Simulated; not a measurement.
# TiSbNiCo4Ta2Ga2, a composed functional: a self-consistent calculation at fixed positions

Program: an electronic-structure code (development build), plane waves with its own PAW datasets. The cell is a stack of two films. It was generated, and needn't be a real material.

## Input

Lengths are in Å, energies in eV and positions fractional. Keys for the starting density, mixing and convergence are left out.

```yaml
crystal:
  lattice:
    - [4.162874, 0.005221, 0.004897]
    - [2.076916, -3.617883, 0.005729]
    - [0.012674, -0.009806, 10.859969]
  atoms:
    - { symbol: Ti, position: [0.393916, 0.218736, 0.156711] }
    - { symbol: Sb, position: [0.73138, 0.58281, 0.234727] }
    - { symbol: Ni, position: [0.036534, 0.92311, 0.0946] }
    - { symbol: Co, position: [0.913783, 0.674885, 0.472656] }
    - { symbol: Co, position: [0.258505, 0.002211, 0.782821] }
    - { symbol: Co, position: [0.536717, 0.374203, 0.636916] }
    - { symbol: Co, position: [0.849976, 0.71757, 0.954206] }
    - { symbol: Ta, position: [0.219934, 0.0131, 0.549111] }
    - { symbol: Ta, position: [0.557109, 0.373448, 0.854834] }
    - { symbol: Ga, position: [0.562002, 0.370639, 0.397265] }
    - { symbol: Ga, position: [0.876745, 0.696152, 0.702793] }
kpoints:
  mp_grid: { grid: [5, 5, 2], shift: [0.5, 0.0, 0.5] }
magnetization:
  spin_polarized: false
scf:
  occupations: { method: fermi_dirac, width: 0.0768 }
  lower_state_search: "off"
hamiltonian:
  pseudopotentials: { kind: paw }
  xc: { exchange: r2scan, correlation: pbesol }
basis:
  ecutwfc: 500
```

## Result

- Free energy: -62909.4459 eV per cell, -5719.0405 eV per atom (its zero depends on the PAW datasets)
- Energy extrapolated to zero smearing: -62909.3533 eV per cell
- Valence electrons: 165
- k-points at the start of the run: 25
- Spin: not polarised

Electrons near each atom are the smooth valence density's integral over a sphere (radii in Å: Ti 1.40, Sb 1.40, Ni 1.38, Co 1.39, Ta 1.40, Ga 1.40). The spheres may overlap, only waves up to 11 Å⁻¹ are summed, and the values aren't ionic charges.

| Atom | Electrons |
|---|---|
| Ti 1 | 11.24 |
| Sb 2 | 13.64 |
| Ni 3 | 17.96 |
| Co 4 | 17.14 |
| Co 5 | 17.14 |
| Co 6 | 17.29 |
| Co 7 | 16.91 |
| Ta 8 | 11.40 |
| Ta 9 | 11.35 |
| Ga 10 | 12.66 |
| Ga 11 | 12.60 |

Long-wave Fourier components of the smooth valence density, as its integral over the cell times exp(-iG·r), in electrons:

| h k l | d, Å | Re | Im |
|---|---|---|---|
| 0 0 1 | 10.860 | -3.46 | 14.9 |
| 0 0 2 | 5.430 | 0.51 | -13.7 |
| 0 1 0 | 3.620 | -6.91 | 15.5 |
| 0 0 3 | 3.620 | -14.4 | -12.5 |
| 1 0 0 | 3.613 | 4.37 | 15.0 |
| 1 1 0 | 3.605 | -1.34 | 10.2 |
| 0 1 1 | 3.437 | 18.2 | 14.3 |
| 0 1 -1 | 3.433 | 19.8 | 3.63 |
| 1 0 1 | 3.429 | 20.7 | -6.96 |
| 1 0 -1 | 3.427 | 3.61 | 3.00 |
| 1 1 1 | 3.425 | 1.36 | -0.25 |
| 1 1 -1 | 3.418 | -4.28 | 1.24 |
| 0 1 2 | 3.015 | -2.87 | 2.05 |
| 0 1 -2 | 3.010 | 4.85 | 28.2 |

This state isn't known to be the ground state.
